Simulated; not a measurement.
# CoW2B2, PBEsol: a self-consistent calculation at fixed positions

Program: an electronic-structure code (development build), plane waves with its own PAW datasets. The cell is strained, with displaced atoms. It was generated, and needn't be a real material.

## Input

Lengths are in Å, energies in eV and positions fractional. Keys for the starting density, mixing and convergence are left out.

```yaml
crystal:
  lattice:
    - [-0.004068, 0.004382, 3.224864]
    - [3.571498, -2.304554, 1.604755]
    - [3.573901, 2.301973, -1.613815]
  atoms:
    - { symbol: Co, position: [0.002478, 0.997953, 0.001915] }
    - { symbol: W, position: [0.50623, 0.710464, 0.705771] }
    - { symbol: W, position: [0.498522, 0.296497, 0.289974] }
    - { symbol: B, position: [0.79185, 0.712684, 0.288051] }
    - { symbol: B, position: [0.186906, 0.312986, 0.689563] }
kpoints:
  mp_grid: { grid: [7, 5, 5], shift: [0.5, 0.0, 0.0] }
magnetization:
  spin_polarized: false
scf:
  occupations: { method: fermi_dirac }
hamiltonian:
  pseudopotentials: { kind: paw }
  xc: pbesol
basis:
  ecutwfc: 420
```

## Result

- Free energy: -25913.9047 eV per cell, -5182.7809 eV per atom (its zero depends on the PAW datasets)
- Energy extrapolated to zero smearing: -25913.8605 eV per cell
- Valence electrons: 51
- k-points at the start of the run: 88
- Spin: not polarised

Electrons near each atom are the smooth valence density's integral over a sphere (radii in Å: Co 1.39, W 1.40, B 1.15). The spheres may overlap, only waves up to 11 Å⁻¹ are summed, and the values aren't ionic charges.

| Atom | Electrons |
|---|---|
| Co 1 | 17.55 |
| W 2 | 12.69 |
| W 3 | 12.69 |
| B 4 | 3.19 |
| B 5 | 3.17 |

Long-wave Fourier components of the smooth valence density, as its integral over the cell times exp(-iG·r), in electrons:

| h k l | d, Å | Re | Im |
|---|---|---|---|
| 0 1 0 | 3.876 | 7.95 | 0.39 |
| 0 0 1 | 3.873 | 8.08 | -0.32 |
| 0 1 1 | 3.573 | 2.11 | 0.10 |
| 1 0 -1 | 2.942 | 13.9 | -0.15 |
| 1 1 0 | 2.937 | 13.3 | -0.13 |
| 1 0 0 | 2.646 | 0.04 | 0.06 |
| 1 1 -1 | 2.639 | 0.00 | 0.68 |
| 0 1 -1 | 2.305 | 19.5 | 0.14 |
| 1 -1 -1 | 2.129 | 17.8 | -0.18 |
| 1 0 -2 | 2.124 | 17.7 | -0.25 |
| 1 1 1 | 2.124 | 18.0 | -0.30 |
| 1 2 0 | 2.121 | 17.9 | -0.37 |
| 0 2 1 | 2.117 | 15.8 | -0.01 |
| 0 1 2 | 2.115 | 15.8 | -0.11 |

This state isn't known to be the ground state.
